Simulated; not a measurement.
# Si4Co4Tb2, PBE: a self-consistent calculation at fixed positions

Program: an electronic-structure code (development build), plane waves with its own PAW datasets. The cell is strained, with displaced atoms. It was generated, and needn't be a real material.

## Input

Lengths are in Å, energies in eV and positions fractional. Keys for the starting density, mixing and convergence are left out.

```yaml
crystal:
  lattice:
    - [-1.951415, 1.896621, 4.869228]
    - [3.90584, 0.014433, -0.004557]
    - [0.028865, 7.818035, -0.080858]
  atoms:
    - { symbol: Si, position: [0.766001, 0.394402, 0.30661] }
    - { symbol: Si, position: [0.767468, 0.402987, 0.804667] }
    - { symbol: Si, position: [0.25073, 0.616582, 0.185878] }
    - { symbol: Si, position: [0.240536, 0.620022, 0.677529] }
    - { symbol: Co, position: [0.49628, 0.258598, 0.624715] }
    - { symbol: Co, position: [0.498294, 0.264728, 0.118137] }
    - { symbol: Co, position: [0.511656, 0.732639, 0.8688] }
    - { symbol: Co, position: [0.491037, 0.732296, 0.369413] }
    - { symbol: Tb, position: [0.996071, 0.977511, 0.990514] }
    - { symbol: Tb, position: [0.004651, 0.019637, 0.489967] }
kpoints:
  mp_grid: { grid: [4, 5, 3], shift: [0.5, 0.0, 0.5] }
magnetization:
  spin_polarized: false
scf:
  occupations: { method: fermi_dirac }
  lower_state_search: "off"
hamiltonian:
  pseudopotentials: { kind: paw }
  xc: pbe
basis:
  ecutwfc: 420
```

## Result

- Free energy: -42932.3247 eV per cell, -4293.2325 eV per atom (its zero depends on the PAW datasets)
- Energy extrapolated to zero smearing: -42931.4622 eV per cell
- Valence electrons: 122
- k-points at the start of the run: 30
- Spin: not polarised

Electrons near each atom are the smooth valence density's integral over a sphere (radii in Å: Si 1.40, Co 1.39, Tb 1.40). The spheres may overlap, only waves up to 11 Å⁻¹ are summed, and the values aren't ionic charges.

| Atom | Electrons |
|---|---|
| Si 1 | 3.73 |
| Si 2 | 3.90 |
| Si 3 | 3.91 |
| Si 4 | 3.83 |
| Co 5 | 16.96 |
| Co 6 | 17.01 |
| Co 7 | 16.98 |
| Co 8 | 17.04 |
| Tb 9 | 16.96 |
| Tb 10 | 16.98 |

Long-wave Fourier components of the smooth valence density, as its integral over the cell times exp(-iG·r), in electrons:

| h k l | d, Å | Re | Im |
|---|---|---|---|
| 0 0 1 | 7.310 | 0.22 | 0.41 |
| 1 0 1 | 4.955 | -1.88 | 2.04 |
| 1 0 0 | 4.886 | -28.8 | -0.36 |
| 0 0 2 | 3.655 | 20.8 | 2.87 |
| 1 -1 0 | 3.630 | 27.5 | -0.51 |
| 0 1 0 | 3.624 | 16.0 | 0.44 |
| 1 0 2 | 3.603 | 21.3 | 3.02 |
| 1 0 -1 | 3.526 | 0.88 | 2.46 |
| 0 1 1 | 3.442 | -0.24 | 3.27 |
| 1 -1 1 | 3.425 | 2.42 | -2.29 |
| 1 -1 -1 | 3.101 | 0.65 | -4.01 |
| 0 1 -1 | 3.081 | -0.49 | 2.47 |
| 0 1 2 | 2.773 | -23.2 | -0.84 |
| 1 -1 2 | 2.753 | -23.2 | 0.54 |

This state isn't known to be the ground state.
